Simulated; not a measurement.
# Yb4Mg2S8, PBE: a self-consistent calculation at fixed positions

Program: an electronic-structure code (development build), plane waves with its own PAW datasets. The cell is disordered. It was generated, and needn't be a real material.

## Input

Lengths are in Å, energies in eV and positions fractional. Keys for the starting density, mixing and convergence are left out.

```yaml
crystal:
  lattice:
    - [8.283952, 0.914544, -0.868462]
    - [-0.575437, 6.652583, -1.469739]
    - [-1.557385, -0.89758, 6.963069]
  atoms:
    - { symbol: Yb, position: [0.25794, 0.947055, 0.268705] }
    - { symbol: Yb, position: [0.886675, 0.002406, 0.438966] }
    - { symbol: Yb, position: [0.022996, 0.505832, 0.835049] }
    - { symbol: Yb, position: [0.589317, 0.667293, 0.707364] }
    - { symbol: Mg, position: [0.400836, 0.072101, 0.930294] }
    - { symbol: Mg, position: [0.877454, 0.075082, 0.971471] }
    - { symbol: S, position: [0.268864, 0.371859, 0.197575] }
    - { symbol: S, position: [0.267324, 0.382927, 0.579165] }
    - { symbol: S, position: [0.575064, 0.690762, 0.276991] }
    - { symbol: S, position: [0.199864, 0.757523, 0.585661] }
    - { symbol: S, position: [0.638985, 0.387146, 0.998109] }
    - { symbol: S, position: [0.561529, 0.249078, 0.358228] }
    - { symbol: S, position: [0.954321, 0.543152, 0.254654] }
    - { symbol: S, position: [0.584495, 0.100625, 0.651273] }
kpoints:
  mp_grid: { grid: [3, 3, 3], shift: [0.0, 0.5, 0.5] }
magnetization:
  spin_polarized: false
scf:
  occupations: { method: fermi_dirac }
  lower_state_search: "off"
hamiltonian:
  pseudopotentials: { kind: paw }
  xc: pbe
basis:
  ecutwfc: 420
```

## Result

- Free energy: -66249.1143 eV per cell, -4732.0796 eV per atom (its zero depends on the PAW datasets)
- Energy extrapolated to zero smearing: -66248.8399 eV per cell
- Valence electrons: 164
- k-points at the start of the run: 14
- Spin: not polarised

Electrons near each atom are the smooth valence density's integral over a sphere (radii in Å: Yb 1.40, Mg 1.40, S 1.32). The spheres may overlap, only waves up to 11 Å⁻¹ are summed, and the values aren't ionic charges.

| Atom | Electrons |
|---|---|
| Yb 1 | 21.91 |
| Yb 2 | 21.89 |
| Yb 3 | 21.91 |
| Yb 4 | 21.89 |
| Mg 5 | 8.72 |
| Mg 6 | 8.75 |
| S 7 | 5.09 |
| S 8 | 5.12 |
| S 9 | 5.11 |
| S 10 | 5.15 |
| S 11 | 5.08 |
| S 12 | 5.15 |
| S 13 | 5.06 |
| S 14 | 5.15 |

Long-wave Fourier components of the smooth valence density, as its integral over the cell times exp(-iG·r), in electrons:

| h k l | d, Å | Re | Im |
|---|---|---|---|
| 1 0 0 | 7.900 | 5.79 | -1.00 |
| 0 1 0 | 6.484 | 12.3 | 11.0 |
| 0 0 1 | 6.449 | -9.60 | 5.56 |
| 1 0 -1 | 6.077 | 22.2 | -0.64 |
| 0 1 -1 | 5.522 | -9.49 | 25.9 |
| 1 -1 0 | 5.176 | 0.28 | 2.65 |
| 1 1 -1 | 5.109 | -20.7 | 16.2 |
| 1 1 0 | 4.863 | -1.70 | -10.7 |
| 1 0 1 | 4.342 | -16.4 | -11.2 |
| 1 -1 1 | 4.105 | -44.8 | -16.4 |
| 2 0 -1 | 4.011 | -16.5 | -35.5 |
| 0 1 1 | 3.989 | -24.4 | -49.4 |
| 1 -1 -1 | 3.971 | -1.15 | -7.48 |
| 2 0 0 | 3.950 | 11.8 | 2.29 |

This state isn't known to be the ground state.
